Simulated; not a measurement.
# Be4O4, PBE: a self-consistent calculation at fixed positions

Program: an electronic-structure code (development build), plane waves with its own PAW datasets. The cell is strained, with displaced atoms. It was generated, and needn't be a real material.

## Input

Lengths are in Å, energies in eV and positions fractional. Keys for the starting density, mixing and convergence are left out.

```yaml
crystal:
  lattice:
    - [3.884895, 2.449303, -0.113823]
    - [-1.249105, 2.36987, -0.041064]
    - [1.258894, 2.298621, 4.17644]
  atoms:
    - { symbol: Be, position: [0.130733, 0.523783, 0.022161] }
    - { symbol: Be, position: [0.672206, 0.003398, 0.016178] }
    - { symbol: Be, position: [0.081599, 0.705421, 0.502121] }
    - { symbol: Be, position: [0.599309, 0.301695, 0.458389] }
    - { symbol: O, position: [0.463079, 0.80065, 0.354088] }
    - { symbol: O, position: [0.020247, 0.373606, 0.363118] }
    - { symbol: O, position: [0.38163, 0.115177, 0.871302] }
    - { symbol: O, position: [0.902796, 0.579715, 0.867378] }
kpoints:
  mp_grid: { grid: [5, 7, 4], shift: [0.0, 0.5, 0.0] }
magnetization:
  spin_polarized: false
scf:
  occupations: { method: fermi_dirac }
  lower_state_search: "off"
hamiltonian:
  pseudopotentials: { kind: paw }
  xc: pbe
basis:
  ecutwfc: 420
```

## Result

- Free energy: -2649.9756 eV per cell, -331.2469 eV per atom (its zero depends on the PAW datasets)
- Energy extrapolated to zero smearing: -2649.9756 eV per cell
- Valence electrons: 32
- k-points at the start of the run: 71
- Spin: not polarised

Electrons near each atom are the smooth valence density's integral over a sphere (radii in Å: Be 1.31, O 0.95). The spheres may overlap, only waves up to 11 Å⁻¹ are summed, and the values aren't ionic charges.

| Atom | Electrons |
|---|---|
| Be 1 | 5.54 |
| Be 2 | 4.98 |
| Be 3 | 5.92 |
| Be 4 | 4.08 |
| O 5 | 6.06 |
| O 6 | 6.06 |
| O 7 | 5.87 |
| O 8 | 6.01 |

Long-wave Fourier components of the smooth valence density, as the integral over the cell of the density times exp(-iG·r), in electrons:

| h k l | d, Å | Re | Im |
|---|---|---|---|
| 0 0 1 | 4.249 | 0.64 | -0.88 |
| 1 0 0 | 4.111 | 0.74 | -2.27 |
| 1 0 1 | 3.950 | -0.97 | 1.38 |
| 0 1 0 | 2.568 | -2.43 | 0.35 |
| 0 1 1 | 2.527 | 2.32 | -0.21 |
| 1 0 -1 | 2.462 | 0.78 | 0.16 |
| 1 1 1 | 2.387 | -8.01 | 0.61 |
| 1 0 2 | 2.358 | 1.98 | 0.61 |
| 2 0 1 | 2.287 | -8.35 | 0.20 |
| 1 -1 0 | 2.233 | -6.47 | -0.82 |
| 1 1 0 | 2.127 | -9.74 | -5.38 |
| 0 0 2 | 2.124 | -1.25 | 13.3 |
| 2 0 0 | 2.056 | 7.52 | 6.31 |
| 1 1 2 | 2.038 | 6.32 | -7.42 |

This state isn't known to be the ground state.
